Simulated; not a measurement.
# H6FeMg5Cu2Ce, PBE: a self-consistent calculation at fixed positions

Program: an electronic-structure code (development build), plane waves with its own PAW datasets. The cell is a stack of two films. It was generated, and needn't be a real material.

## Input

Lengths are in Å, energies in eV and positions fractional. Keys for the starting density, mixing and convergence are left out.

```yaml
crystal:
  lattice:
    - [4.835739, -0.004264, 0.008326]
    - [2.421562, -4.10126, -0.003208]
    - [0.014632, 0.014958, 8.422144]
  atoms:
    - { symbol: H, position: [0.205922, 0.112756, 0.09769] }
    - { symbol: H, position: [0.381839, 0.793045, 0.270147] }
    - { symbol: H, position: [0.888152, 0.793384, 0.272848] }
    - { symbol: H, position: [0.730306, 0.116035, 0.092207] }
    - { symbol: H, position: [0.88579, 0.281298, 0.269855] }
    - { symbol: H, position: [0.220125, 0.633441, 0.094595] }
    - { symbol: Fe, position: [0.057933, 0.956017, 0.180753] }
    - { symbol: Mg, position: [0.382657, 0.287372, 0.272109] }
    - { symbol: Mg, position: [0.715386, 0.61811, 0.088569] }
    - { symbol: Mg, position: [0.290166, 0.895827, 0.847934] }
    - { symbol: Mg, position: [0.783851, 0.910863, 0.851215] }
    - { symbol: Mg, position: [0.285213, 0.399961, 0.846267] }
    - { symbol: Cu, position: [0.100288, 0.737759, 0.560495] }
    - { symbol: Cu, position: [0.447269, 0.075144, 0.568972] }
    - { symbol: Ce, position: [0.774866, 0.409168, 0.563167] }
kpoints:
  mp_grid: { grid: [4, 5, 2], shift: [0.0, 0.0, 0.5] }
magnetization:
  spin_polarized: false
scf:
  occupations: { method: fermi_dirac }
  lower_state_search: "off"
hamiltonian:
  pseudopotentials: { kind: paw }
  xc: pbe
basis:
  ecutwfc: 420
```

## Result

- Free energy: -34016.6186 eV per cell, -2267.7746 eV per atom (its zero depends on the PAW datasets)
- Energy extrapolated to zero smearing: -34016.4780 eV per cell
- Valence electrons: 122
- k-points at the start of the run: 20
- Spin: not polarised

Electrons near each atom are the smooth valence density's integral over a sphere (radii in Å: H 0.66, Fe 1.40, Mg 1.40, Cu 1.40, Ce 1.40). The spheres may overlap, only waves up to 11 Å⁻¹ are summed, and the values aren't ionic charges.

| Atom | Electrons |
|---|---|
| H 1 | 0.76 |
| H 2 | 0.71 |
| H 3 | 0.68 |
| H 4 | 0.71 |
| H 5 | 0.73 |
| H 6 | 0.73 |
| Fe 7 | 17.03 |
| Mg 8 | 9.00 |
| Mg 9 | 9.08 |
| Mg 10 | 9.45 |
| Mg 11 | 9.49 |
| Mg 12 | 9.44 |
| Cu 13 | 18.64 |
| Cu 14 | 18.75 |
| Ce 15 | 9.51 |

Long-wave Fourier components of the smooth valence density, as its integral over the cell times exp(-iG·r), in electrons:

| h k l | d, Å | Re | Im |
|---|---|---|---|
| 0 0 1 | 8.422 | -11.8 | 9.04 |
| 0 0 2 | 4.211 | 5.23 | -22.8 |
| 1 1 0 | 4.168 | -1.13 | 16.2 |
| 1 0 0 | 4.162 | 2.46 | -18.5 |
| 0 1 0 | 4.099 | 20.3 | 11.1 |
| 1 0 1 | 3.738 | 8.48 | 0.22 |
| 1 1 1 | 3.738 | -2.17 | -23.0 |
| 1 1 -1 | 3.734 | 13.5 | -0.35 |
| 1 0 -1 | 3.724 | 0.04 | 16.1 |
| 0 1 -1 | 3.691 | 4.12 | 2.50 |
| 0 1 1 | 3.681 | -7.92 | 5.63 |
| 1 0 2 | 2.967 | 1.36 | -1.96 |
| 1 1 2 | 2.964 | -14.1 | -6.78 |
| 1 1 -2 | 2.961 | -1.03 | 2.92 |

This state isn't known to be the ground state.
